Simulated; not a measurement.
# Pt3LaAl2, a composed functional: a self-consistent calculation at fixed positions

Program: an electronic-structure code (development build), plane waves with its own PAW datasets. The cell is a known structure type with other elements put in, at an estimated volume. It was generated, and needn't be a real material.

## Input

Lengths are in Å, energies in eV and positions fractional. Keys for the starting density, mixing and convergence are left out.

```yaml
crystal:
  lattice:
    - [5.56025, 0.0, 0.0]
    - [-2.780125, 4.81532, 0.0]
    - [0.0, 0.0, 3.934318]
  atoms:
    - { symbol: Pt, position: [0.5, 0.0, 0.5] }
    - { symbol: Pt, position: [0.5, 0.5, 0.5] }
    - { symbol: Pt, position: [0.0, 0.5, 0.5] }
    - { symbol: La, position: [0.0, 0.0, 0.0] }
    - { symbol: Al, position: [0.3333, 0.6667, 0.0] }
    - { symbol: Al, position: [0.6666, 0.3333, 0.0] }
kpoints:
  mp_grid: { grid: [2, 2, 3], shift: [0, 0, 0] }
magnetization:
  spin_polarized: false
scf:
  occupations: { method: fermi_dirac }
hamiltonian:
  pseudopotentials: { kind: paw }
  xc:
    exchange: hjs_pbesol
    correlation: pbesol
    exx: { coeff: 0.326, omega: 0.176 }
basis:
  ecutwfc: 420
```

## Result

The hybrid ran on the mesh above. Its free energy and density were then corrected to a 4×4×5 mesh, by adding the change that a PBEsol run showed between the two meshes.

- Free energy: -44565.8742 eV per cell, -7427.6457 eV per atom (its zero depends on the PAW datasets)
- Valence electrons: 71
- k-points at the start of the run: 6
- Spin: not polarised

Electrons near each atom are the smooth valence density's integral over a sphere (radii in Å: Pt 1.40, La 1.40, Al 1.40). The spheres may overlap, only waves up to 11 Å⁻¹ are summed, and the values aren't ionic charges.

| Atom | Electrons |
|---|---|
| Pt 1 | 17.25 |
| Pt 2 | 17.25 |
| Pt 3 | 17.25 |
| La 4 | 8.12 |
| Al 5 | 2.61 |
| Al 6 | 2.61 |

Long-wave Fourier components of the smooth valence density, as its integral over the cell times exp(-iG·r), in electrons:

| h k l | d, Å | Re | Im |
|---|---|---|---|
| 0 1 0 | 4.815 | -9.26 | 0.00 |
| 1 0 0 | 4.815 | -9.26 | 0.00 |
| 1 -1 0 | 4.815 | -9.26 | 0.00 |
| 0 0 1 | 3.934 | -31.9 | 0.00 |
| 0 1 1 | 3.047 | 14.5 | 0.00 |
| 0 1 -1 | 3.047 | 14.5 | 0.00 |
| 1 0 1 | 3.047 | 14.5 | 0.00 |
| 1 0 -1 | 3.047 | 14.5 | 0.00 |
| 1 -1 1 | 3.047 | 14.5 | 0.00 |
| 1 -1 -1 | 3.047 | 14.5 | 0.00 |
| 1 1 0 | 2.780 | -6.15 | 0.00 |
| 1 -2 0 | 2.780 | -6.15 | 0.00 |
| 2 -1 0 | 2.780 | -6.15 | 0.00 |
| 0 2 0 | 2.408 | 27.8 | 0.00 |

This state isn't known to be the ground state.
